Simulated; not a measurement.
# Mn2Cs2C6N6, a composed functional: a self-consistent calculation at fixed positions

Program: an electronic-structure code (development build), plane waves with its own PAW datasets. The cell is strained, with displaced atoms. It was generated, and needn't be a real material.

## Input

Lengths are in Å, energies in eV and positions fractional. Keys for the starting density, mixing and convergence are left out.

```yaml
crystal:
  lattice:
    - [0.093757, 5.232101, 5.117627]
    - [5.182727, 0.061454, 5.14993]
    - [5.259641, 5.341319, -0.015461]
  atoms:
    - { symbol: Mn, position: [0.001032, 0.003887, 0.998159] }
    - { symbol: Mn, position: [0.497474, 0.501547, 0.501568] }
    - { symbol: Cs, position: [0.252487, 0.249745, 0.247111] }
    - { symbol: Cs, position: [0.751014, 0.750281, 0.745252] }
    - { symbol: C, position: [0.681985, 0.320933, 0.318778] }
    - { symbol: C, position: [0.311743, 0.679102, 0.321776] }
    - { symbol: C, position: [0.316471, 0.679011, 0.680743] }
    - { symbol: C, position: [0.691722, 0.310532, 0.678771] }
    - { symbol: C, position: [0.315515, 0.318583, 0.68348] }
    - { symbol: C, position: [0.683657, 0.684574, 0.315116] }
    - { symbol: "N", position: [0.792711, 0.205114, 0.207334] }
    - { symbol: "N", position: [0.208426, 0.790403, 0.204818] }
    - { symbol: "N", position: [0.203427, 0.789585, 0.797959] }
    - { symbol: "N", position: [0.798316, 0.206036, 0.790714] }
    - { symbol: "N", position: [0.210194, 0.20447, 0.789638] }
    - { symbol: "N", position: [0.793237, 0.791459, 0.209522] }
kpoints:
  mp_grid: { grid: [3, 3, 3], shift: [0.0, 0.5, 0.5] }
magnetization:
  spin_polarized: false
scf:
  occupations: { method: fermi_dirac }
  lower_state_search: "off"
hamiltonian:
  pseudopotentials: { kind: paw }
  xc: { exchange: pbe, correlation: pbe }
basis:
  ecutwfc: 420
```

## Result

- Free energy: -22949.3903 eV per cell, -1434.3369 eV per atom (its zero depends on the PAW datasets)
- Energy extrapolated to zero smearing: -22949.2484 eV per cell
- Valence electrons: 102
- k-points at the start of the run: 14
- Spin: not polarised

Electrons near each atom are the smooth valence density's integral over a sphere (radii in Å: Mn 1.40, Cs 1.40, C 1.06, N 1.02). The spheres may overlap, only waves up to 11 Å⁻¹ are summed, and the values aren't ionic charges.

| Atom | Electrons |
|---|---|
| Mn 1 | 14.41 |
| Mn 2 | 16.43 |
| Cs 3 | 6.67 |
| Cs 4 | 6.67 |
| C 5 | 4.64 |
| C 6 | 4.68 |
| C 7 | 4.66 |
| C 8 | 4.70 |
| C 9 | 4.84 |
| C 10 | 4.90 |
| N 11 | 5.32 |
| N 12 | 5.35 |
| N 13 | 5.31 |
| N 14 | 5.37 |
| N 15 | 5.44 |
| N 16 | 5.47 |

Long-wave Fourier components of the smooth valence density, as its integral over the cell times exp(-iG·r), in electrons:

| h k l | d, Å | Re | Im |
|---|---|---|---|
| 0 0 1 | 6.069 | -1.68 | 0.28 |
| 1 1 1 | 6.045 | -1.16 | -0.21 |
| 0 1 0 | 5.952 | -1.48 | -0.14 |
| 1 0 0 | 5.903 | -0.96 | -0.35 |
| 1 0 1 | 5.254 | 33.3 | 0.07 |
| 0 1 1 | 5.172 | 33.4 | -0.19 |
| 1 1 0 | 5.141 | 33.1 | 0.17 |
| 1 1 2 | 3.748 | 25.0 | -0.05 |
| 0 1 -1 | 3.692 | 24.2 | -0.48 |
| 2 1 1 | 3.658 | 24.0 | 0.23 |
| 1 2 1 | 3.653 | 24.4 | -0.44 |
| 1 0 -1 | 3.640 | 24.0 | -0.62 |
| 1 -1 0 | 3.627 | 23.9 | 0.69 |
| 1 0 2 | 3.193 | -0.99 | 0.02 |

This state isn't known to be the ground state.
